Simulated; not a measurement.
# TbP, a composed functional: a self-consistent calculation at fixed positions

Program: an electronic-structure code (development build), plane waves with its own PAW datasets. The cell is a known structure type with other elements put in, then strained and with its atoms displaced. It was generated, and needn't be a real material.

## Input

Lengths are in Å, energies in eV and positions fractional. Keys for the starting density, mixing and convergence are left out.

```yaml
crystal:
  lattice:
    - [-0.102281, 2.687323, 2.708828]
    - [2.827798, -0.141781, 2.748328]
    - [2.806555, 2.705579, -0.120537]
  atoms:
    - { symbol: Tb, position: [0.998975, 0.030071, 0.031577] }
    - { symbol: P, position: [0.516139, 0.491563, 0.535459] }
kpoints:
  mp_grid: { grid: [6, 5, 6], shift: [0.5, 0.5, 0.0] }
magnetization:
  spin_polarized: false
scf:
  occupations: { method: fermi_dirac, width: 0.063 }
  lower_state_search: "off"
hamiltonian:
  pseudopotentials: { kind: paw }
  xc:
    exchange: { pbe: { weight: 1.0, kappa: 0.732, mu: 0.2733 } }
    correlation: lyp
basis:
  ecutwfc: 420
```

## Result

- Free energy: -10758.4362 eV per cell, -5379.2181 eV per atom (its zero depends on the PAW datasets)
- Energy extrapolated to zero smearing: -10758.3985 eV per cell
- Valence electrons: 24
- k-points at the start of the run: 90
- Spin: not polarised

Electrons near each atom are the smooth valence density's integral over a sphere (radii in Å: Tb 1.40, P 1.39). The spheres may overlap, only waves up to 11 Å⁻¹ are summed, and the values aren't ionic charges.

| Atom | Electrons |
|---|---|
| Tb 1 | 16.91 |
| P 2 | 4.70 |

Long-wave Fourier components of the smooth valence density, as its integral over the cell times exp(-iG·r), in electrons:

| h k l | d, Å | Re | Im |
|---|---|---|---|
| 0 1 0 | 3.320 | 9.96 | -2.49 |
| 0 0 1 | 3.286 | 9.95 | -1.94 |
| 1 0 0 | 3.253 | 10.1 | 0.31 |
| 1 1 1 | 3.100 | 9.10 | -3.89 |
| 0 1 1 | 2.865 | 12.1 | -4.51 |
| 1 1 0 | 2.784 | 12.3 | -2.05 |
| 1 0 1 | 2.762 | 12.1 | -2.57 |
| 1 -1 0 | 2.035 | 8.04 | 1.47 |
| 1 0 -1 | 2.028 | 7.99 | 1.63 |
| 0 1 -1 | 2.021 | 8.07 | 0.16 |
| 1 2 1 | 1.967 | 6.59 | -4.10 |
| 1 1 2 | 1.945 | 6.39 | -4.16 |
| 2 1 1 | 1.906 | 6.84 | -2.69 |
| 1 -1 -1 | 1.744 | 5.81 | 2.41 |

This state isn't known to be the ground state.
